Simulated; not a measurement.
# BSnPb3, PBE: a self-consistent calculation at fixed positions

Program: an electronic-structure code (development build), plane waves with its own PAW datasets. The cell is a known structure type with other elements put in, at an estimated volume. It was generated, and needn't be a real material.

## Input

Lengths are in Å, energies in eV and positions fractional. Keys for the starting density, mixing and convergence are left out.

```yaml
crystal:
  lattice:
    - [5.095372, 0.0, 0.0]
    - [0.0, 5.095372, 0.0]
    - [0.0, 0.0, 5.095372]
  atoms:
    - { symbol: B, position: [0.5, 0.5, 0.5] }
    - { symbol: Sn, position: [0.0, 0.0, 0.0] }
    - { symbol: Pb, position: [0.0, 0.5, 0.5] }
    - { symbol: Pb, position: [0.5, 0.0, 0.5] }
    - { symbol: Pb, position: [0.5, 0.5, 0.0] }
kpoints:
  mp_grid: { grid: [4, 4, 4], shift: [0.0, 0.0, 0.0] }
magnetization:
  spin_polarized: false
scf:
  occupations: { method: fermi_dirac }
  lower_state_search: "off"
hamiltonian:
  pseudopotentials: { kind: paw }
  xc: pbe
basis:
  ecutwfc: 420
```

## Result

- Free energy: -41896.2114 eV per cell, -8379.2423 eV per atom (its zero depends on the PAW datasets)
- Energy extrapolated to zero smearing: -41896.1428 eV per cell
- Valence electrons: 59
- k-points at the start of the run: 10
- Spin: not polarised

Electrons near each atom are the smooth valence density's integral over a sphere (radii in Å: B 1.15, Sn 1.40, Pb 1.40). The spheres may overlap, only waves up to 11 Å⁻¹ are summed, and the values aren't ionic charges.

| Atom | Electrons |
|---|---|
| B 1 | 2.53 |
| Sn 2 | 12.07 |
| Pb 3 | 11.99 |
| Pb 4 | 11.99 |
| Pb 5 | 11.99 |

Long-wave Fourier components of the smooth valence density, as its integral over the cell times exp(-iG·r), in electrons:

| h k l | d, Å | Re | Im |
|---|---|---|---|
| 0 0 1 | 5.095 | -1.99 | 0.00 |
| 0 1 0 | 5.095 | -1.99 | 0.00 |
| 1 0 0 | 5.095 | -1.99 | 0.00 |
| 0 1 1 | 3.603 | 2.32 | 0.00 |
| 0 1 -1 | 3.603 | 2.32 | 0.00 |
| 1 0 1 | 3.603 | 2.32 | 0.00 |
| 1 0 -1 | 3.603 | 2.32 | 0.00 |
| 1 1 0 | 3.603 | 2.32 | 0.00 |
| 1 -1 0 | 3.603 | 2.32 | 0.00 |
| 1 1 1 | 2.942 | 28.5 | 0.00 |
| 1 1 -1 | 2.942 | 28.5 | 0.00 |
| 1 -1 1 | 2.942 | 28.5 | 0.00 |
| 1 -1 -1 | 2.942 | 28.5 | 0.00 |
| 0 0 2 | 2.548 | 26.4 | 0.00 |

This state isn't known to be the ground state.
